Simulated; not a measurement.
# MnTa, a composed functional: a self-consistent calculation at fixed positions

Program: an electronic-structure code (development build), plane waves with its own PAW datasets. The cell is a known structure type with other elements put in, then strained and with its atoms displaced. It was generated, and needn't be a real material.

## Input

Lengths are in Å, energies in eV and positions fractional. Keys for the starting density, mixing and convergence are left out.

```yaml
crystal:
  lattice:
    - [2.950321, -0.019233, -0.02986]
    - [-0.019233, 3.030719, 0.041876]
    - [-0.02986, 0.041876, 2.947304]
  atoms:
    - { symbol: Mn, position: [0.995177, 0.985537, 0.988876] }
    - { symbol: Ta, position: [0.505944, 0.515196, 0.487731] }
kpoints:
  mp_grid: { grid: [4, 4, 4], shift: [0, 0, 0] }
magnetization:
  spin_polarized: false
scf:
  occupations: { method: cold, width: 0.0296 }
hamiltonian:
  pseudopotentials: { kind: paw }
  xc:
    exchange: pbe
    correlation: pbe
    exx: [{ coeff: 0.167, omega: 0.827 }, { coeff: 0.03 }]
basis:
  ecutwfc: 420
```

## Result

The hybrid ran on the mesh above. Its free energy and density were then corrected to a 6×6×6 mesh, by adding the change that a PBE run showed between the two meshes.

- Free energy: -13830.3361 eV per cell, -6915.1681 eV per atom (its zero depends on the PAW datasets)
- Valence electrons: 28
- k-points at the start of the run: 36
- Spin: not polarised

Electrons near each atom are the smooth valence density's integral over a sphere (radii in Å: Mn 1.40, Ta 1.40). The spheres may overlap, only waves up to 11 Å⁻¹ are summed, and the values aren't ionic charges.

| Atom | Electrons |
|---|---|
| Mn 1 | 15.36 |
| Ta 2 | 11.66 |

Long-wave Fourier components of the smooth valence density, as its integral over the cell times exp(-iG·r), in electrons:

| h k l | d, Å | Re | Im |
|---|---|---|---|
| 0 1 0 | 3.030 | 3.88 | 1.61 |
| 1 0 0 | 2.950 | 3.91 | 0.56 |
| 0 0 1 | 2.946 | 3.91 | 0.23 |
| 0 1 1 | 2.142 | 11.8 | 1.21 |
| 1 -1 0 | 2.127 | 11.8 | -0.26 |
| 1 0 -1 | 2.106 | 11.6 | -0.74 |
| 1 1 0 | 2.100 | 11.5 | 0.46 |
| 0 1 -1 | 2.083 | 11.4 | -0.46 |
| 1 0 1 | 2.064 | 11.2 | 0.91 |
| 1 -1 -1 | 1.753 | 3.78 | -0.78 |
| 1 1 1 | 1.714 | 3.69 | 1.30 |
| 1 1 -1 | 1.706 | 3.83 | 0.80 |
| 1 -1 1 | 1.697 | 3.80 | -0.25 |
| 0 2 0 | 1.515 | 6.67 | 0.62 |

This state isn't known to be the ground state.
